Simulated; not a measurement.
# Br3CsPb, r2SCAN with spin-orbit coupling: a self-consistent calculation at fixed positions

Program: an electronic-structure code (development build), plane waves with its own PAW datasets. The cell is a known structure type with other elements put in, at an estimated volume. It was generated, and needn't be a real material.

## Input

Lengths are in Å, energies in eV and positions fractional. Keys for the starting density, mixing and convergence are left out.

```yaml
crystal:
  lattice:
    - [5.840573, 0.0, 0.0]
    - [0.0, 5.840573, 0.0]
    - [0.0, 0.0, 5.840573]
  atoms:
    - { symbol: Br, position: [0.0, 0.5, 0.5] }
    - { symbol: Br, position: [0.5, 0.0, 0.5] }
    - { symbol: Br, position: [0.5, 0.5, 0.0] }
    - { symbol: Cs, position: [0.0, 0.0, 0.0] }
    - { symbol: Pb, position: [0.5, 0.5, 0.5] }
kpoints:
  mp_grid: { grid: [3, 3, 3], shift: [0.5, 0.5, 0.5] }
magnetization:
  noncollinear: true
  spin_orbit: true
scf:
  occupations: { method: fermi_dirac }
hamiltonian:
  pseudopotentials: { kind: paw_fr }
  xc: r2scan
basis:
  ecutwfc: 500
```

## Result

- Free energy: -25935.8318 eV per cell, -5187.1664 eV per atom (its zero depends on the PAW datasets)
- Energy extrapolated to zero smearing: -25935.8300 eV per cell
- Valence electrons: 44
- k-points at the start of the run: 4
- Spin: spinor wavefunctions, with every site's spin moment under 0.01 μB

Electrons near each atom are the smooth valence density's integral over a sphere (radii in Å: Br 1.40, Cs 1.40, Pb 1.40). The spheres may overlap, only waves up to 11 Å⁻¹ are summed, and the values aren't ionic charges.

| Atom | Electrons |
|---|---|
| Br 1 | 6.11 |
| Br 2 | 6.11 |
| Br 3 | 6.11 |
| Cs 4 | 6.66 |
| Pb 5 | 11.87 |

Long-wave Fourier components of the smooth valence density, as its integral over the cell times exp(-iG·r), in electrons:

| h k l | d, Å | Re | Im |
|---|---|---|---|
| 0 0 1 | 5.841 | -10.6 | 0.00 |
| 0 1 0 | 5.841 | -10.6 | 0.00 |
| 1 0 0 | 5.841 | -10.6 | 0.00 |
| 0 1 1 | 4.130 | 9.88 | 0.00 |
| 0 1 -1 | 4.130 | 9.88 | 0.00 |
| 1 0 1 | 4.130 | 9.88 | 0.00 |
| 1 0 -1 | 4.130 | 9.88 | 0.00 |
| 1 1 0 | 4.130 | 9.88 | 0.00 |
| 1 -1 0 | 4.130 | 9.88 | 0.00 |
| 1 1 1 | 3.372 | 5.93 | 0.00 |
| 1 1 -1 | 3.372 | 5.93 | 0.00 |
| 1 -1 1 | 3.372 | 5.93 | 0.00 |
| 1 -1 -1 | 3.372 | 5.93 | 0.00 |
| 0 0 2 | 2.920 | 18.3 | 0.00 |

This state isn't known to be the ground state.
